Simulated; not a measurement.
# Tl4W2, PBE: a self-consistent calculation at fixed positions

Program: an electronic-structure code (development build), plane waves with its own PAW datasets. The cell is a known structure type with other elements put in, at an estimated volume. It was generated, and needn't be a real material.

## Input

Lengths are in Å, energies in eV and positions fractional. Keys for the starting density, mixing and convergence are left out.

```yaml
crystal:
  lattice:
    - [0.0, 3.608974, 0.0]
    - [4.841584, -1.804487, 0.0]
    - [-0.670599, 1.804487, -7.412283]
  atoms:
    - { symbol: Tl, position: [0.138, 0.2519, 0.9759] }
    - { symbol: Tl, position: [0.862, 0.7481, 0.0241] }
    - { symbol: Tl, position: [0.5988, 0.8008, 0.6032] }
    - { symbol: Tl, position: [0.4012, 0.1992, 0.3968] }
    - { symbol: W, position: [0.8418, 0.3901, 0.7065] }
    - { symbol: W, position: [0.1582, 0.6099, 0.2935] }
kpoints:
  mp_grid: { grid: [5, 4, 3], shift: [0.5, 0.0, 0.5] }
magnetization:
  spin_polarized: false
scf:
  occupations: { method: fermi_dirac }
  lower_state_search: "off"
hamiltonian:
  pseudopotentials: { kind: paw }
  xc: pbe
basis:
  ecutwfc: 420
```

## Result

- Free energy: -66537.4746 eV per cell, -11089.5791 eV per atom (its zero depends on the PAW datasets)
- Energy extrapolated to zero smearing: -66537.3647 eV per cell
- Valence electrons: 80
- k-points at the start of the run: 31
- Spin: not polarised

Electrons near each atom are the smooth valence density's integral over a sphere (radii in Å: Tl 1.40, W 1.40). The spheres may overlap, only waves up to 11 Å⁻¹ are summed, and the values aren't ionic charges.

| Atom | Electrons |
|---|---|
| Tl 1 | 11.63 |
| Tl 2 | 11.63 |
| Tl 3 | 11.49 |
| Tl 4 | 11.49 |
| W 5 | 12.29 |
| W 6 | 12.29 |

Long-wave Fourier components of the smooth valence density, as its integral over the cell times exp(-iG·r), in electrons:

| h k l | d, Å | Re | Im |
|---|---|---|---|
| 0 0 1 | 7.412 | -2.33 | 0.00 |
| 0 1 0 | 4.822 | -10.5 | 0.00 |
| 0 1 -1 | 4.219 | -5.04 | 0.00 |
| 0 1 1 | 3.885 | 3.38 | 0.00 |
| 0 0 2 | 3.706 | 5.08 | 0.00 |
| 1 0 0 | 3.318 | 6.34 | 0.00 |
| 1 -1 1 | 3.318 | 6.35 | 0.00 |
| 1 0 1 | 3.273 | 0.55 | 0.00 |
| 1 -1 0 | 3.273 | 0.55 | 0.00 |
| 0 1 -2 | 3.075 | -1.26 | 0.00 |
| 1 0 -1 | 2.832 | 28.6 | 0.00 |
| 1 -1 2 | 2.832 | 28.6 | 0.00 |
| 0 1 2 | 2.818 | 20.9 | 0.00 |
| 1 0 2 | 2.750 | 14.4 | 0.00 |

This state isn't known to be the ground state.
